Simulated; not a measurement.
# Ga2Pt2Mg2, a composed functional: a self-consistent calculation at fixed positions

Program: an electronic-structure code (development build), plane waves with its own PAW datasets. The cell is a known structure type with other elements put in, at an estimated volume, with no exact symmetry. It was generated, and needn't be a real material.

## Input

Lengths are in Å, energies in eV and positions fractional. Keys for the starting density, mixing and convergence are left out.

```yaml
crystal:
  lattice:
    - [4.2816444, 0.02302069, -0.07330737]
    - [-2.12088492, 3.77865025, -0.03318618]
    - [-0.09444596, -0.10389784, 5.80032334]
  atoms:
    - { symbol: Ga, position: [0.328328, 0.652291, 0.744566] }
    - { symbol: Ga, position: [0.650953, 0.336052, 0.245265] }
    - { symbol: Pt, position: [0.316355, 0.664832, 0.258621] }
    - { symbol: Pt, position: [0.657376, 0.315042, 0.750741] }
    - { symbol: Mg, position: [0.997199, 0.015537, 0.003325] }
    - { symbol: Mg, position: [0.01322, 0.014211, 0.510294] }
kpoints:
  mp_grid: { grid: [3, 3, 2], shift: [0, 0, 0] }
magnetization:
  spin_polarized: false
scf:
  occupations: { method: methfessel_paxton, width: 0.0212 }
hamiltonian:
  pseudopotentials: { kind: paw }
  xc: { exchange: pbesol, correlation: pbesol, exx: { coeff: 0.206 } }
basis:
  ecutwfc: 420
```

## Result

The hybrid ran on the mesh above. Its free energy and density were then corrected to a 5×5×3 mesh, by adding the change that a PBEsol run showed between the two meshes.

- Free energy: -36171.0543 eV per cell, -6028.5090 eV per atom (its zero depends on the PAW datasets)
- Valence electrons: 82
- k-points at the start of the run: 10
- Spin: not polarised

Electrons near each atom are the smooth valence density's integral over a sphere (radii in Å: Ga 1.40, Pt 1.40, Mg 1.40). The spheres may overlap, only waves up to 11 Å⁻¹ are summed, and the values aren't ionic charges.

| Atom | Electrons |
|---|---|
| Ga 1 | 12.34 |
| Ga 2 | 12.31 |
| Pt 3 | 17.18 |
| Pt 4 | 17.20 |
| Mg 5 | 9.09 |
| Mg 6 | 9.13 |

Long-wave Fourier components of the smooth valence density, as its integral over the cell times exp(-iG·r), in electrons:

| h k l | d, Å | Re | Im |
|---|---|---|---|
| 0 0 1 | 5.795 | -0.81 | 0.41 |
| 0 1 0 | 3.788 | -7.35 | -2.64 |
| 1 0 0 | 3.742 | -7.49 | -2.25 |
| 1 -1 0 | 3.711 | -7.58 | 0.42 |
| 0 1 -1 | 3.224 | -4.56 | -2.22 |
| 1 0 -1 | 3.213 | 4.52 | 2.20 |
| 1 -1 -1 | 3.141 | -1.60 | -0.48 |
| 0 1 1 | 3.120 | 4.93 | -0.10 |
| 1 -1 1 | 3.110 | 2.16 | -0.10 |
| 1 0 1 | 3.079 | -3.65 | 1.53 |
| 0 0 2 | 2.897 | -24.9 | -1.10 |
| 1 0 -2 | 2.345 | 27.9 | 1.68 |
| 0 1 -2 | 2.343 | 29.0 | 0.67 |
| 1 -1 -2 | 2.296 | 28.2 | 2.33 |

This state isn't known to be the ground state.
